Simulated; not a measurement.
# Cs2Pt2Br4, r2SCAN: a self-consistent calculation at fixed positions

Program: an electronic-structure code (development build), plane waves with its own PAW datasets. The cell is a known structure type with other elements put in, at an estimated volume. It was generated, and needn't be a real material.

## Input

Lengths are in Å, energies in eV and positions fractional. Keys for the starting density, mixing and convergence are left out.

```yaml
crystal:
  lattice:
    - [0.0, 4.553651, 0.0]
    - [9.89989, -2.276825, 0.0]
    - [0.0, 0.0, -5.918741]
  atoms:
    - { symbol: Cs, position: [0.583, 0.166, 0.75] }
    - { symbol: Cs, position: [0.417, 0.834, 0.25] }
    - { symbol: Pt, position: [0.2, 0.4, 0.25] }
    - { symbol: Pt, position: [0.8, 0.6, 0.75] }
    - { symbol: Br, position: [0.929, 0.858, 0.75] }
    - { symbol: Br, position: [0.071, 0.142, 0.25] }
    - { symbol: Br, position: [0.22, 0.44, 0.75] }
    - { symbol: Br, position: [0.78, 0.56, 0.25] }
kpoints:
  mp_grid: { grid: [4, 2, 3], shift: [0.5, 0.5, 0.0] }
magnetization:
  spin_polarized: false
scf:
  occupations: { method: fermi_dirac }
  lower_state_search: "off"
hamiltonian:
  pseudopotentials: { kind: paw }
  xc: r2scan
basis:
  ecutwfc: 500
```

## Result

- Free energy: -47621.8800 eV per cell, -5952.7350 eV per atom (its zero depends on the PAW datasets)
- Energy extrapolated to zero smearing: -47621.7640 eV per cell
- Valence electrons: 82
- k-points at the start of the run: 8
- Spin: not polarised

Electrons near each atom are the smooth valence density's integral over a sphere (radii in Å: Cs 1.40, Pt 1.40, Br 1.40). The spheres may overlap, only waves up to 11 Å⁻¹ are summed, and the values aren't ionic charges.

| Atom | Electrons |
|---|---|
| Cs 1 | 6.68 |
| Cs 2 | 6.68 |
| Pt 3 | 16.70 |
| Pt 4 | 16.70 |
| Br 5 | 6.12 |
| Br 6 | 6.12 |
| Br 7 | 6.02 |
| Br 8 | 6.02 |

Long-wave Fourier components of the smooth valence density, as its integral over the cell times exp(-iG·r), in electrons:

| h k l | d, Å | Re | Im |
|---|---|---|---|
| 0 1 0 | 9.900 | -23.6 | 0.00 |
| 0 1 1 | 5.080 | -11.9 | 0.00 |
| 0 1 -1 | 5.080 | 11.9 | 0.00 |
| 0 2 0 | 4.950 | 8.62 | 0.00 |
| 1 0 0 | 4.438 | 10.0 | 0.00 |
| 1 -1 0 | 4.438 | 10.0 | 0.00 |
| 0 2 1 | 3.797 | 18.9 | 0.00 |
| 0 2 -1 | 3.797 | -18.9 | 0.00 |
| 1 1 0 | 3.748 | -23.2 | 0.00 |
| 1 -2 0 | 3.748 | -23.2 | 0.00 |
| 1 0 1 | 3.551 | -23.6 | 0.00 |
| 1 0 -1 | 3.551 | 23.6 | 0.00 |
| 1 -1 1 | 3.551 | 23.6 | 0.00 |
| 1 -1 -1 | 3.551 | -23.6 | 0.00 |

This state isn't known to be the ground state.
